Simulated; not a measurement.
# BPd3Pr, a composed functional: a self-consistent calculation at fixed positions

Program: an electronic-structure code (development build), plane waves with its own PAW datasets. The cell is a known structure type with other elements put in, at an estimated volume. It was generated, and needn't be a real material.

## Input

Lengths are in Å, energies in eV and positions fractional. Keys for the starting density, mixing and convergence are left out.

```yaml
crystal:
  lattice:
    - [4.183354, 0.0, 0.0]
    - [0.0, 4.183354, 0.0]
    - [0.0, 0.0, 4.183354]
  atoms:
    - { symbol: B, position: [0.5, 0.5, 0.5] }
    - { symbol: Pd, position: [0.0, 0.5, 0.5] }
    - { symbol: Pd, position: [0.5, 0.0, 0.5] }
    - { symbol: Pd, position: [0.5, 0.5, 0.0] }
    - { symbol: Pr, position: [0.0, 0.0, 0.0] }
kpoints:
  mp_grid: { grid: [3, 3, 3], shift: [0, 0, 0] }
magnetization:
  spin_polarized: false
scf:
  occupations: { method: cold, width: 0.1344 }
hamiltonian:
  pseudopotentials: { kind: paw }
  xc:
    exchange: pbe
    correlation: pbe
    exx: { coeff: 0.194, omega: 0.143 }
basis:
  ecutwfc: 420
```

## Result

The hybrid ran on the mesh above. Its free energy and density were then corrected to a 4×4×4 mesh, by adding the change that a PBE run showed between the two meshes.

- Free energy: -28018.0387 eV per cell, -5603.6077 eV per atom (its zero depends on the PAW datasets)
- Valence electrons: 70
- Spin: not polarised

Electrons near each atom are the smooth valence density's integral over a sphere (radii in Å: B 1.15, Pd 1.40, Pr 1.40). The spheres may overlap, only waves up to 11 Å⁻¹ are summed, and the values aren't ionic charges.

| Atom | Electrons |
|---|---|
| B 1 | 3.35 |
| Pd 2 | 17.70 |
| Pd 3 | 17.71 |
| Pd 4 | 17.70 |
| Pr 5 | 10.50 |

Long-wave Fourier components of the smooth valence density, as its integral over the cell times exp(-iG·r), in electrons:

| h k l | d, Å | Re | Im |
|---|---|---|---|
| 0 0 1 | 4.183 | -8.17 | 0.00 |
| 0 1 0 | 4.183 | -8.17 | 0.00 |
| 1 0 0 | 4.183 | -8.17 | 0.00 |
| 0 1 1 | 2.958 | -4.78 | 0.00 |
| 0 1 -1 | 2.958 | -4.78 | 0.00 |
| 1 0 1 | 2.958 | -4.80 | 0.00 |
| 1 0 -1 | 2.958 | -4.80 | 0.00 |
| 1 1 0 | 2.958 | -4.78 | 0.00 |
| 1 -1 0 | 2.958 | -4.78 | 0.00 |
| 1 1 1 | 2.415 | 31.3 | 0.00 |
| 1 1 -1 | 2.415 | 31.3 | 0.00 |
| 1 -1 1 | 2.415 | 31.3 | 0.00 |
| 1 -1 -1 | 2.415 | 31.3 | 0.00 |
| 0 0 2 | 2.092 | 26.9 | 0.00 |

This state isn't known to be the ground state.
